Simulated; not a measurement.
# Y3Ag3Mg3, a composed functional: a self-consistent calculation at fixed positions

Program: an electronic-structure code (development build), plane waves with its own PAW datasets. The cell is strained, with displaced atoms. It was generated, and needn't be a real material.

## Input

Lengths are in Å, energies in eV and positions fractional. Keys for the starting density, mixing and convergence are left out.

```yaml
crystal:
  lattice:
    - [3.88866, 6.611571, 0.015937]
    - [-3.621383, 6.457258, -0.044697]
    - [0.032751, -0.008969, 4.304664]
  atoms:
    - { symbol: "Y", position: [0.56053, 0.44889, 0.510928] }
    - { symbol: "Y", position: [0.367534, 0.030568, 0.492544] }
    - { symbol: "Y", position: [0.017467, 0.552033, 0.4806] }
    - { symbol: Ag, position: [0.32906, 0.312326, 0.986615] }
    - { symbol: Ag, position: [0.654891, 0.700961, 0.008836] }
    - { symbol: Ag, position: [0.020133, 0.988809, 0.551057] }
    - { symbol: Mg, position: [0.247328, 0.697518, 0.013288] }
    - { symbol: Mg, position: [0.726299, 0.011141, 0.972555] }
    - { symbol: Mg, position: [0.974592, 0.252068, 0.037367] }
kpoints:
  mp_grid: { grid: [3, 3, 4], shift: [0.5, 0.5, 0.0] }
magnetization:
  spin_polarized: false
scf:
  occupations: { method: fermi_dirac }
  lower_state_search: "off"
hamiltonian:
  pseudopotentials: { kind: paw }
  xc: { exchange: { rpbe: 0.18, pbe: 0.82 }, correlation: pbe }
basis:
  ecutwfc: 420
```

## Result

- Free energy: -40100.3814 eV per cell, -4455.5979 eV per atom (its zero depends on the PAW datasets)
- Energy extrapolated to zero smearing: -40100.2585 eV per cell
- Valence electrons: 120
- k-points at the start of the run: 19
- Spin: not polarised

Electrons near each atom are the smooth valence density's integral over a sphere (radii in Å: Y 1.40, Ag 1.40, Mg 1.40). The spheres may overlap, only waves up to 11 Å⁻¹ are summed, and the values aren't ionic charges.

| Atom | Electrons |
|---|---|
| Y 1 | 8.78 |
| Y 2 | 8.86 |
| Y 3 | 8.82 |
| Ag 4 | 18.27 |
| Ag 5 | 18.13 |
| Ag 6 | 18.13 |
| Mg 7 | 9.06 |
| Mg 8 | 8.98 |
| Mg 9 | 9.01 |

Long-wave Fourier components of the smooth valence density, as its integral over the cell times exp(-iG·r), in electrons:

| h k l | d, Å | Re | Im |
|---|---|---|---|
| 1 0 0 | 6.625 | 1.42 | -6.15 |
| 1 1 0 | 6.530 | -1.63 | -0.12 |
| 0 1 0 | 6.395 | 3.11 | -1.10 |
| 0 0 1 | 4.304 | 18.5 | 3.40 |
| 2 1 0 | 3.835 | 29.9 | -4.75 |
| 1 -1 0 | 3.752 | 27.3 | 6.37 |
| 1 2 0 | 3.700 | 21.6 | 3.17 |
| 1 0 1 | 3.629 | -17.8 | 6.46 |
| 1 1 -1 | 3.602 | -15.0 | 0.18 |
| 0 1 -1 | 3.597 | -13.2 | -5.92 |
| 1 0 -1 | 3.591 | -18.0 | 3.64 |
| 1 1 1 | 3.586 | -22.9 | 9.38 |
| 0 1 1 | 3.545 | -11.6 | 5.71 |
| 2 0 0 | 3.313 | 2.53 | -4.20 |

This state isn't known to be the ground state.
